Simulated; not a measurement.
# FeS2Li, PBE with spin-orbit coupling: a self-consistent calculation at fixed positions

Program: an electronic-structure code (development build), plane waves with its own PAW datasets. The cell is a known structure type with other elements put in, at an estimated volume. It was generated, and needn't be a real material.

## Input

Lengths are in Å, energies in eV and positions fractional. Keys for the starting density, mixing and convergence are left out.

```yaml
crystal:
  lattice:
    - [1.720976, 2.980817, 0.0]
    - [-1.720976, 2.980817, 0.0]
    - [0.0, 0.0, 6.157404]
  atoms:
    - { symbol: Fe, position: [0.0, 0.0, 0.0], spin: 4, spin_axis: [0.5, 0.86603, 0.0] }
    - { symbol: S, position: [0.33333, 0.33334, 0.238] }
    - { symbol: S, position: [0.66667, 0.66666, 0.762] }
    - { symbol: Li, position: [0.0, 0.0, 0.5] }
kpoints:
  mp_grid: { grid: [6, 6, 3], shift: [0.0, 0.0, 0.5] }
magnetization:
  noncollinear: true
  spin_orbit: true
scf:
  occupations: { method: fermi_dirac, width: 0.036 }
hamiltonian:
  pseudopotentials: { kind: paw_fr }
  xc: pbe
basis:
  ecutwfc: 420
```

## Result

- Free energy: -6491.9826 eV per cell, -1622.9957 eV per atom (its zero depends on the PAW datasets)
- Energy extrapolated to zero smearing: -6491.9741 eV per cell
- Valence electrons: 31
- k-points at the start of the run: 56
- Spin: spinor wavefunctions
- Total spin moment of the cell: about (1.7, 3.0, 0.0) μB

Electrons near each atom are the smooth valence density's integral over a sphere (radii in Å: Fe 1.40, S 1.32, Li 1.40). The spheres may overlap, only waves up to 11 Å⁻¹ are summed, and the values aren't ionic charges. The spin moments are the program's own, under a smooth weight round each atom that overlaps its neighbours', so an atom can show some of a neighbour's spin and they needn't add up to the total.

| Atom | Electrons | Spin moment (x, y, z), μB |
|---|---|---|
| Fe 1 | 15.35 | 1.47, 2.55, 0.00 |
| S 2 | 5.34 | 0.07, 0.12, 0.00 |
| S 3 | 5.34 | 0.07, 0.12, 0.00 |
| Li 4 | 2.82 | 0.02, 0.03, 0.00 |

Long-wave Fourier components of the smooth valence density, as its integral over the cell times exp(-iG·r), in electrons:

| h k l | d, Å | Re | Im |
|---|---|---|---|
| 0 0 1 | 6.157 | 12.7 | 0.00 |
| 0 0 2 | 3.079 | 7.88 | 0.00 |
| 0 1 0 | 2.981 | 10.5 | 0.00 |
| 1 0 0 | 2.981 | 10.5 | 0.00 |
| 1 1 0 | 2.981 | 10.5 | 0.00 |
| 0 1 1 | 2.683 | 5.05 | 0.00 |
| 0 1 -1 | 2.683 | 12.3 | 0.00 |
| 1 0 1 | 2.683 | 5.05 | 0.00 |
| 1 0 -1 | 2.683 | 12.3 | 0.00 |
| 1 1 1 | 2.683 | 12.3 | 0.00 |
| 1 1 -1 | 2.683 | 5.05 | 0.00 |
| 0 1 2 | 2.142 | 11.2 | 0.00 |
| 0 1 -2 | 2.142 | 11.7 | 0.00 |
| 1 0 2 | 2.142 | 11.2 | 0.00 |

This state isn't known to be the ground state.
